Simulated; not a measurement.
# Bi8Pb3, a composed functional: a self-consistent calculation at fixed positions

Program: an electronic-structure code (development build), plane waves with its own PAW datasets. The cell is a known structure type with other elements put in, then strained and with its atoms displaced. It was generated, and needn't be a real material.

## Input

Lengths are in Å, energies in eV and positions fractional. Keys for the starting density, mixing and convergence are left out.

```yaml
crystal:
  lattice:
    - [-0.004419, 5.812655, -0.088351]
    - [5.029195, -2.910155, 0.029858]
    - [3.387902, 0.195857, -13.074845]
  atoms:
    - { symbol: Bi, position: [0.181464, 0.349092, 0.451646] }
    - { symbol: Bi, position: [0.810751, 0.631132, 0.54773] }
    - { symbol: Bi, position: [0.100473, 0.21117, 0.72041] }
    - { symbol: Bi, position: [0.904253, 0.80763, 0.268109] }
    - { symbol: Pb, position: [0.468389, 0.930031, 0.630942] }
    - { symbol: Pb, position: [0.550838, 0.099721, 0.349492] }
    - { symbol: Pb, position: [0.981798, 0.966025, 0.002138] }
    - { symbol: Bi, position: [0.293892, 0.544638, 0.179238] }
    - { symbol: Bi, position: [0.739626, 0.445604, 0.818915] }
    - { symbol: Bi, position: [0.374833, 0.758439, 0.898941] }
    - { symbol: Bi, position: [0.621155, 0.240084, 0.095524] }
kpoints:
  mp_grid: { grid: [4, 4, 2], shift: [0.0, 0.0, 0.5] }
magnetization:
  spin_polarized: false
scf:
  occupations: { method: fermi_dirac, width: 0.0534 }
  lower_state_search: "off"
hamiltonian:
  pseudopotentials: { kind: paw }
  xc: { exchange: { rpw86: 0.59, rpbe: 0.41 }, correlation: pbe }
basis:
  ecutwfc: 420
```

## Result

- Free energy: -135512.5284 eV per cell, -12319.3208 eV per atom (its zero depends on the PAW datasets)
- Energy extrapolated to zero smearing: -135512.4872 eV per cell
- Valence electrons: 162
- k-points at the start of the run: 16
- Spin: not polarised

Electrons near each atom are the smooth valence density's integral over a sphere (radii in Å: Bi 1.40, Pb 1.40). The spheres may overlap, only waves up to 11 Å⁻¹ are summed, and the values aren't ionic charges.

| Atom | Electrons |
|---|---|
| Bi 1 | 12.69 |
| Bi 2 | 12.70 |
| Bi 3 | 12.71 |
| Bi 4 | 12.72 |
| Pb 5 | 11.90 |
| Pb 6 | 11.91 |
| Pb 7 | 11.89 |
| Bi 8 | 12.69 |
| Bi 9 | 12.69 |
| Bi 10 | 12.72 |
| Bi 11 | 12.72 |

Long-wave Fourier components of the smooth valence density, as its integral over the cell times exp(-iG·r), in electrons:

| h k l | d, Å | Re | Im |
|---|---|---|---|
| 0 0 1 | 13.061 | 0.35 | -0.96 |
| 0 0 2 | 6.530 | -3.97 | -2.47 |
| 1 -1 0 | 5.008 | -1.31 | -1.05 |
| 0 1 1 | 4.990 | 4.48 | 2.49 |
| 1 0 0 | 4.968 | -2.56 | 2.64 |
| 1 0 1 | 4.904 | -2.59 | 2.99 |
| 0 1 0 | 4.862 | 0.77 | -1.41 |
| 1 -1 -1 | 4.849 | -3.37 | 2.44 |
| 1 -1 1 | 4.521 | -4.80 | -4.42 |
| 0 1 2 | 4.483 | 0.84 | 1.79 |
| 1 0 -1 | 4.421 | -2.66 | -0.89 |
| 0 0 3 | 4.354 | -3.23 | 3.11 |
| 1 0 2 | 4.288 | 1.79 | 1.84 |
| 0 1 -1 | 4.220 | 2.28 | 5.20 |

This state isn't known to be the ground state.
